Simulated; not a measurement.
# LaRe5, a composed functional: a self-consistent calculation at fixed positions

Program: an electronic-structure code (development build), plane waves with its own PAW datasets. The cell is a known structure type with other elements put in, at an estimated volume. It was generated, and needn't be a real material.

## Input

Lengths are in Å, energies in eV and positions fractional. Keys for the starting density, mixing and convergence are left out.

```yaml
crystal:
  lattice:
    - [2.695713, 4.66911, 0.0]
    - [-2.695713, 4.66911, 0.0]
    - [0.0, 0.0, 4.288725]
  atoms:
    - { symbol: La, position: [0.0, 0.0, 0.0] }
    - { symbol: Re, position: [0.3333, 0.3334, 0.0] }
    - { symbol: Re, position: [0.6666, 0.6667, 0.0] }
    - { symbol: Re, position: [0.5, 0.5, 0.5] }
    - { symbol: Re, position: [0.5, 0.0, 0.5] }
    - { symbol: Re, position: [0.0, 0.5, 0.5] }
kpoints:
  mp_grid: { grid: [4, 4, 4], shift: [0.0, 0.0, 0.5] }
magnetization:
  spin_polarized: false
scf:
  occupations: { method: fermi_dirac }
  lower_state_search: "off"
hamiltonian:
  pseudopotentials: { kind: paw }
  xc: { exchange: rpw86, correlation: lda }
basis:
  ecutwfc: 420
```

## Result

- Free energy: -61517.7742 eV per cell, -10252.9624 eV per atom (its zero depends on the PAW datasets)
- Energy extrapolated to zero smearing: -61517.6537 eV per cell
- Valence electrons: 86
- k-points at the start of the run: 14
- Spin: not polarised

Electrons near each atom are the smooth valence density's integral over a sphere (radii in Å: La 1.40, Re 1.40). The spheres may overlap, only waves up to 11 Å⁻¹ are summed, and the values aren't ionic charges.

| Atom | Electrons |
|---|---|
| La 1 | 8.42 |
| Re 2 | 13.93 |
| Re 3 | 13.93 |
| Re 4 | 13.99 |
| Re 5 | 13.99 |
| Re 6 | 13.99 |

Long-wave Fourier components of the smooth valence density, as its integral over the cell times exp(-iG·r), in electrons:

| h k l | d, Å | Re | Im |
|---|---|---|---|
| 0 1 0 | 4.669 | -16.0 | 0.00 |
| 1 0 0 | 4.669 | -16.0 | 0.00 |
| 1 1 0 | 4.669 | -16.0 | 0.00 |
| 0 0 1 | 4.289 | -4.58 | 0.00 |
| 0 1 1 | 3.159 | 4.40 | 0.00 |
| 0 1 -1 | 3.159 | 4.40 | 0.00 |
| 1 0 1 | 3.159 | 4.40 | 0.00 |
| 1 0 -1 | 3.159 | 4.40 | 0.00 |
| 1 1 1 | 3.159 | 4.40 | 0.00 |
| 1 1 -1 | 3.159 | 4.40 | 0.00 |
| 1 -1 0 | 2.696 | 10.5 | 0.01 |
| 1 2 0 | 2.696 | 10.5 | 0.00 |
| 2 1 0 | 2.696 | 10.5 | 0.00 |
| 0 2 0 | 2.335 | 14.2 | 0.00 |

This state isn't known to be the ground state.
